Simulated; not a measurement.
# Sr2Ir4, PBE: a self-consistent calculation at fixed positions

Program: an electronic-structure code (development build), plane waves with its own PAW datasets. The cell matches entry 1523825 of the Crystallography Open Database, at 1.047 times its volume per atom.

## Input

Lengths are in Å, energies in eV and positions fractional. Keys for the starting density, mixing and convergence are left out.

```yaml
crystal:
  lattice:
    - [0.0, 3.984622, 3.984622]
    - [3.984622, 0.0, 3.984622]
    - [3.984622, 3.984622, 0.0]
  atoms:
    - { symbol: Sr, position: [0.0, 0.0, 0.0] }
    - { symbol: Sr, position: [0.25, 0.25, 0.25] }
    - { symbol: Ir, position: [0.625, 0.625, 0.625] }
    - { symbol: Ir, position: [0.125, 0.625, 0.625] }
    - { symbol: Ir, position: [0.625, 0.625, 0.125] }
    - { symbol: Ir, position: [0.625, 0.125, 0.625] }
kpoints:
  mp_grid: { grid: [4, 4, 4], shift: [0.0, 0.0, 0.0] }
magnetization:
  spin_polarized: false
scf:
  occupations: { method: fermi_dirac }
  lower_state_search: "off"
hamiltonian:
  pseudopotentials: { kind: paw }
  xc: pbe
basis:
  ecutwfc: 420
```

## Result

- Free energy: -54830.9094 eV per cell, -9138.4849 eV per atom (its zero depends on the PAW datasets)
- Energy extrapolated to zero smearing: -54830.8020 eV per cell
- Valence electrons: 88
- k-points at the start of the run: 8
- Spin: not polarised

Electrons near each atom are the smooth valence density's integral over a sphere (radii in Å: Sr 1.40, Ir 1.40). The spheres may overlap, only waves up to 11 Å⁻¹ are summed, and the values aren't ionic charges.

| Atom | Electrons |
|---|---|
| Sr 1 | 8.14 |
| Sr 2 | 8.14 |
| Ir 3 | 15.80 |
| Ir 4 | 15.80 |
| Ir 5 | 15.80 |
| Ir 6 | 15.80 |

Long-wave Fourier components of the smooth valence density, as its integral over the cell times exp(-iG·r), in electrons:

| h k l | d, Å | Re | Im |
|---|---|---|---|
| 0 1 0 | 4.601 | -12.1 | 12.1 |
| 1 0 0 | 4.601 | -12.1 | 12.1 |
| 0 0 1 | 4.601 | -12.1 | 12.1 |
| 1 1 1 | 4.601 | -12.1 | -12.1 |
| 1 -1 0 | 2.818 | 8.34 | 0.00 |
| 0 1 -1 | 2.818 | 8.34 | 0.00 |
| 1 0 -1 | 2.818 | 8.34 | 0.00 |
| 1 2 1 | 2.818 | 8.34 | 0.00 |
| 2 1 1 | 2.818 | 8.34 | 0.00 |
| 1 1 2 | 2.818 | 8.34 | 0.00 |
| 1 2 0 | 2.403 | 14.2 | 14.2 |
| 1 -1 1 | 2.403 | 14.2 | -14.2 |
| 1 -1 -1 | 2.403 | 14.2 | 14.2 |
| 2 1 0 | 2.403 | 14.2 | 14.2 |

This state isn't known to be the ground state.
